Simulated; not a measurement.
# Bi4U2, PBE +U: a self-consistent calculation at fixed positions

Program: an electronic-structure code (development build), plane waves with its own PAW datasets. The cell matches entry 9008334 of the Crystallography Open Database, at 1.003 times its volume per atom.

## Input

Lengths are in Å, energies in eV and positions fractional. Keys for the starting density, mixing and convergence are left out.

```yaml
crystal:
  lattice:
    - [4.44971043, 0.0, 0.0]
    - [0.0, 4.44971043, 0.0]
    - [0.0, 0.0, 8.91743993]
  atoms:
    - { symbol: Bi, position: [0.0, 0.0, 0.0] }
    - { symbol: Bi, position: [0.5, 0.5, 0.0] }
    - { symbol: Bi, position: [0.5, 0.0, 0.643] }
    - { symbol: Bi, position: [0.0, 0.5, 0.357] }
    - { symbol: U, position: [0.5, 0.0, 0.28], spin: 2.0 }
    - { symbol: U, position: [0.0, 0.5, 0.72], spin: -2.0 }
kpoints:
  mp_grid: { grid: [4, 4, 2], shift: [0.5, 0.5, 0.0] }
magnetization:
  spin_polarized: true
scf:
  occupations: { method: fermi_dirac }
hamiltonian:
  pseudopotentials: { kind: paw }
  xc: pbe
  hubbard:
    projectors: all-electron-ortho-atomic
    sites: [{ species: U, l: f, u_eff: 4.88 }]
basis:
  ecutwfc: 420
```

## Result

- Free energy: -77764.4450 eV per cell, -12960.7408 eV per atom (its zero depends on the PAW datasets)
- Energy extrapolated to zero smearing: -77764.3832 eV per cell
- Valence electrons: 88
- k-points at the start of the run: 16 (the crystal's symmetry wasn't imposed)
- Spin: collinear
- Total spin moment of the cell: about 0.0 μB

Electrons near each atom are the smooth valence density's integral over a sphere (radii in Å: Bi 1.40, U 1.40). The spheres may overlap, only waves up to 11 Å⁻¹ are summed, and the values aren't ionic charges. The spin moments are the program's own, from other spheres that don't overlap.

| Atom | Electrons | Spin moment, μB |
|---|---|---|
| Bi 1 | 12.95 | -0.01 |
| Bi 2 | 12.95 | 0.01 |
| Bi 3 | 13.00 | 0.07 |
| Bi 4 | 13.00 | -0.07 |
| U 5 | 10.95 | 2.81 |
| U 6 | 10.95 | -2.81 |

Long-wave Fourier components of the smooth valence density, as the integral over the cell of the density times exp(-iG·r), in electrons:

| h k l | d, Å | Re | Im |
|---|---|---|---|
| 0 0 1 | 8.917 | 5.68 | 0.00 |
| 0 0 2 | 4.459 | 0.33 | 0.00 |
| 1 0 0 | 4.450 | 0.00 | 0.03 |
| 0 1 1 | 3.982 | 0.00 | 0.27 |
| 0 1 -1 | 3.982 | 0.00 | -0.27 |
| 1 0 1 | 3.982 | 0.00 | -0.26 |
| 1 0 -1 | 3.982 | 0.00 | 0.24 |
| 0 1 2 | 3.150 | 0.00 | -11.9 |
| 0 1 -2 | 3.150 | 0.00 | 11.9 |
| 1 0 2 | 3.150 | 0.00 | 11.9 |
| 1 0 -2 | 3.150 | 0.00 | -11.9 |
| 1 1 0 | 3.146 | -11.9 | 0.00 |
| 1 -1 0 | 3.146 | -11.9 | 0.00 |
| 0 0 3 | 2.973 | 35.5 | 0.00 |

This state isn't known to be the ground state. An open f shell has many self-consistent states, and a run often ends in a higher one.
